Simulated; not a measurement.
# Cl8Ag2Au2, r2SCAN: a self-consistent calculation at fixed positions

Program: an electronic-structure code (development build), plane waves with its own PAW datasets. The cell matches entry 7209314 of the Crystallography Open Database, at 1.009 times its volume per atom.

## Input

Lengths are in Å, energies in eV and positions fractional. Keys for the starting density, mixing and convergence are left out.

```yaml
crystal:
  lattice:
    - [0.0, 4.113063, 0.0]
    - [3.083022, -2.056532, 5.522227]
    - [10.178874, 2.056532, -5.522227]
  atoms:
    - { symbol: Cl, position: [0.3042, 0.1299, 0.1467] }
    - { symbol: Cl, position: [0.821, 0.3701, 0.3533] }
    - { symbol: Cl, position: [0.6958, 0.8701, 0.8533] }
    - { symbol: Cl, position: [0.179, 0.6299, 0.6467] }
    - { symbol: Cl, position: [0.2339, 0.3246, 0.9112] }
    - { symbol: Cl, position: [0.3205, 0.1754, 0.5888] }
    - { symbol: Cl, position: [0.7661, 0.6754, 0.0888] }
    - { symbol: Cl, position: [0.6795, 0.8246, 0.4112] }
    - { symbol: Ag, position: [0.7415, 0.25, 0.75] }
    - { symbol: Ag, position: [0.2585, 0.75, 0.25] }
    - { symbol: Au, position: [0.0, 0.0, 0.0] }
    - { symbol: Au, position: [0.5, 0.5, 0.5] }
kpoints:
  mp_grid: { grid: [5, 3, 2], shift: [0.5, 0.0, 0.0] }
magnetization:
  spin_polarized: false
scf:
  occupations: { method: fermi_dirac }
  lower_state_search: "off"
hamiltonian:
  pseudopotentials: { kind: paw }
  xc: r2scan
basis:
  ecutwfc: 500
```

## Result

- Free energy: -50209.4696 eV per cell, -4184.1225 eV per atom (its zero depends on the PAW datasets)
- Energy extrapolated to zero smearing: -50209.4679 eV per cell
- Valence electrons: 132
- k-points at the start of the run: 16
- Spin: not polarised

Electrons near each atom are the smooth valence density's integral over a sphere (radii in Å: Cl 1.28, Ag 1.40, Au 1.40). The spheres may overlap, only waves up to 11 Å⁻¹ are summed, and the values aren't ionic charges.

| Atom | Electrons |
|---|---|
| Cl 1 | 6.22 |
| Cl 2 | 6.22 |
| Cl 3 | 6.22 |
| Cl 4 | 6.22 |
| Cl 5 | 6.24 |
| Cl 6 | 6.24 |
| Cl 7 | 6.24 |
| Cl 8 | 6.24 |
| Ag 9 | 17.83 |
| Ag 10 | 17.83 |
| Au 11 | 18.03 |
| Au 12 | 18.03 |

Long-wave Fourier components of the smooth valence density, as its integral over the cell times exp(-iG·r), in electrons:

| h k l | d, Å | Re | Im |
|---|---|---|---|
| 0 0 2 | 5.790 | 3.11 | 0.00 |
| 0 1 1 | 5.579 | 63.7 | 0.00 |
| 0 1 -1 | 5.522 | 2.14 | 0.00 |
| 1 0 1 | 3.859 | 7.11 | 0.00 |
| 1 -1 0 | 3.859 | 7.11 | 0.00 |
| 1 0 0 | 3.854 | -3.62 | 0.00 |
| 1 -1 1 | 3.854 | 3.62 | 0.00 |
| 1 0 2 | 3.494 | -14.1 | 0.00 |
| 1 -1 -1 | 3.494 | 14.1 | 0.00 |
| 1 0 -1 | 3.484 | 45.5 | 0.00 |
| 1 -1 2 | 3.484 | 45.5 | 0.00 |
| 0 1 3 | 3.312 | -1.88 | 0.00 |
| 0 1 -3 | 3.277 | 32.8 | 0.00 |
| 0 2 0 | 3.162 | -11.8 | 0.00 |

This state isn't known to be the ground state.
